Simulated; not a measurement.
# TeCo2As2, PBE +U: a self-consistent calculation at fixed positions

Program: an electronic-structure code (development build), plane waves with its own PAW datasets. The cell is a crystal's, with a point defect. It was generated, and needn't be a real material.

## Input

Lengths are in Å, energies in eV and positions fractional. Keys for the starting density, mixing and convergence are left out.

```yaml
crystal:
  lattice:
    - [0.008433, 3.89645, -0.023956]
    - [3.913079, 0.008433, 0.005372]
    - [1.952886, 1.987537, -5.72844]
  atoms:
    - { symbol: Te, position: [0.989356, 0.091942, 0.960628] }
    - { symbol: Co, position: [0.776455, 0.208462, 0.494284], spin: 3, spin_axis: [0.21492, -0.65978, 0.72007] }
    - { symbol: Co, position: [0.287577, 0.760754, 0.47587], spin: 3, spin_axis: [0.59082, 0.76627, 0.25253] }
    - { symbol: As, position: [0.357212, 0.305025, 0.307102] }
    - { symbol: As, position: [0.655318, 0.623067, 0.721416] }
kpoints:
  mp_grid: { grid: [5, 5, 3], shift: [0.5, 0.0, 0.5] }
magnetization:
  noncollinear: true
  spin_orbit: false
scf:
  occupations: { method: fermi_dirac, width: 0.0121 }
hamiltonian:
  pseudopotentials: { kind: paw }
  xc: pbe
  hubbard:
    projectors: all-electron-ortho-atomic
    sites: [{ species: Co, l: d, u_eff: 4.48 }]
basis:
  ecutwfc: 420
```

## Result

- Free energy: -26936.9789 eV per cell, -5387.3958 eV per atom (its zero depends on the PAW datasets)
- Energy extrapolated to zero smearing: -26936.9783 eV per cell
- Valence electrons: 80
- k-points at the start of the run: 75
- Spin: spinor wavefunctions
- Total spin moment of the cell: about (1.8, 0.6, 1.9) μB

Electrons near each atom are the smooth valence density's integral over a sphere (radii in Å: Te 1.40, Co 1.39, As 1.40). The spheres may overlap, only waves up to 11 Å⁻¹ are summed, and the values aren't ionic charges. The spin moments are the program's own, under a smooth weight round each atom that overlaps its neighbours', so an atom can show some of a neighbour's spin and they needn't add up to the total.

| Atom | Electrons | Spin moment (x, y, z), μB |
|---|---|---|
| Te 1 | 13.98 | -0.03, -0.01, -0.03 |
| Co 2 | 17.10 | 0.94, 0.32, 1.01 |
| Co 3 | 17.20 | 0.85, 0.29, 0.91 |
| As 4 | 14.70 | 0.02, 0.01, 0.02 |
| As 5 | 14.28 | -0.01, 0.00, -0.01 |

Eigenvalues of the Hubbard occupation matrices (spin and orbital together):

- Co 2 3d: 0.11 0.43 0.86 0.90 0.90 0.90 0.93 0.94 0.96 0.98
- Co 3 3d: 0.08 0.60 0.81 0.88 0.90 0.91 0.92 0.93 0.95 0.98

Long-wave Fourier components of the smooth valence density, as its integral over the cell times exp(-iG·r), in electrons:

| h k l | d, Å | Re | Im |
|---|---|---|---|
| 0 0 1 | 5.719 | -24.7 | 0.99 |
| 0 1 0 | 3.705 | 1.79 | -8.27 |
| 1 0 1 | 3.702 | -4.09 | 5.29 |
| 0 1 1 | 3.699 | -7.50 | -6.15 |
| 1 0 0 | 3.674 | -3.41 | 1.40 |
| 0 0 2 | 2.859 | 15.7 | 11.9 |
| 1 1 1 | 2.767 | 3.31 | -0.15 |
| 1 -1 0 | 2.755 | 2.32 | 7.25 |
| 1 0 2 | 2.742 | 26.2 | 0.79 |
| 0 1 -1 | 2.735 | 17.5 | -0.74 |
| 0 1 2 | 2.727 | 26.4 | 0.45 |
| 1 0 -1 | 2.708 | 27.9 | -1.25 |
| 1 1 2 | 2.497 | 27.3 | 1.70 |
| 1 -1 1 | 2.492 | 21.3 | 3.60 |

This state isn't known to be the ground state.
